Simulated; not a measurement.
# Bi2O4Br2Sr2, RPBE: a self-consistent calculation at fixed positions

Program: an electronic-structure code (development build), plane waves with its own PAW datasets. The cell is a slab in vacuum. It was generated, and needn't be a real material.

## Input

Lengths are in Å, energies in eV and positions fractional. Keys for the starting density, mixing and convergence are left out.

```yaml
crystal:
  lattice:
    - [5.945431, 0.0, 0.0]
    - [3.021018, 6.425561, 0.0]
    - [0.0, 0.0, 21.22517898]
  atoms:
    - { symbol: Bi, position: [0.115524, 0.826835, 0.46699309] }
    - { symbol: Bi, position: [0.970089, 0.120803, 0.59882437] }
    - { symbol: O, position: [0.289714, 0.970059, 0.53496612] }
    - { symbol: O, position: [0.760383, 0.984141, 0.40046777] }
    - { symbol: O, position: [0.795814, 0.954941, 0.53913798] }
    - { symbol: O, position: [0.266144, 0.993571, 0.40087194] }
    - { symbol: Br, position: [0.762927, 0.473339, 0.47026375] }
    - { symbol: Br, position: [0.322689, 0.410933, 0.59953224] }
    - { symbol: Sr, position: [0.445419, 0.151017, 0.47255558] }
    - { symbol: Sr, position: [0.688791, 0.716529, 0.59499654] }
kpoints:
  mp_grid: { grid: [4, 3, 1], shift: [0.5, 0.5, 0.0] }
magnetization:
  spin_polarized: false
scf:
  occupations: { method: fermi_dirac, width: 0.0349 }
  lower_state_search: "off"
hamiltonian:
  pseudopotentials: { kind: paw }
  xc: rpbe
efield:
  axis: 3
  dipole_correction: true
basis:
  ecutwfc: 420
```

## Result

- Free energy: -39783.7783 eV per cell, -3978.3778 eV per atom (its zero depends on the PAW datasets)
- Energy extrapolated to zero smearing: -39783.7621 eV per cell
- Valence electrons: 88
- k-points at the start of the run: 6
- Spin: not polarised

Electrons near each atom are the smooth valence density's integral over a sphere (radii in Å: Bi 1.40, O 0.95, Br 1.40, Sr 1.40). The spheres may overlap, only waves up to 11 Å⁻¹ are summed, and the values aren't ionic charges.

| Atom | Electrons |
|---|---|
| Bi 1 | 12.68 |
| Bi 2 | 12.72 |
| O 3 | 5.66 |
| O 4 | 5.38 |
| O 5 | 5.65 |
| O 6 | 5.40 |
| Br 7 | 6.04 |
| Br 8 | 6.07 |
| Sr 9 | 8.22 |
| Sr 10 | 8.01 |

Long-wave Fourier components of the smooth valence density, as the integral over the cell of the density times exp(-iG·r), in electrons:

| h k l | d, Å | Re | Im |
|---|---|---|---|
| 0 0 1 | 21.225 | -77.8 | 7.66 |
| 0 0 2 | 10.613 | 51.8 | -10.8 |
| 0 0 3 | 7.075 | -20.8 | 8.00 |
| 0 1 0 | 6.426 | 30.0 | 3.00 |
| 0 1 1 | 6.150 | -23.3 | -7.21 |
| 0 1 -1 | 6.150 | -30.1 | 0.11 |
| 0 1 2 | 5.497 | 12.8 | 10.0 |
| 0 1 -2 | 5.497 | 23.4 | -0.49 |
| 1 1 0 | 5.411 | 7.88 | -2.04 |
| 1 0 0 | 5.380 | 8.74 | -0.84 |
| 0 0 4 | 5.306 | -3.63 | -1.05 |
| 1 1 1 | 5.244 | -3.87 | 2.41 |
| 1 1 -1 | 5.244 | -10.1 | 0.19 |
| 1 0 1 | 5.215 | -10.4 | 4.68 |

This state isn't known to be the ground state.
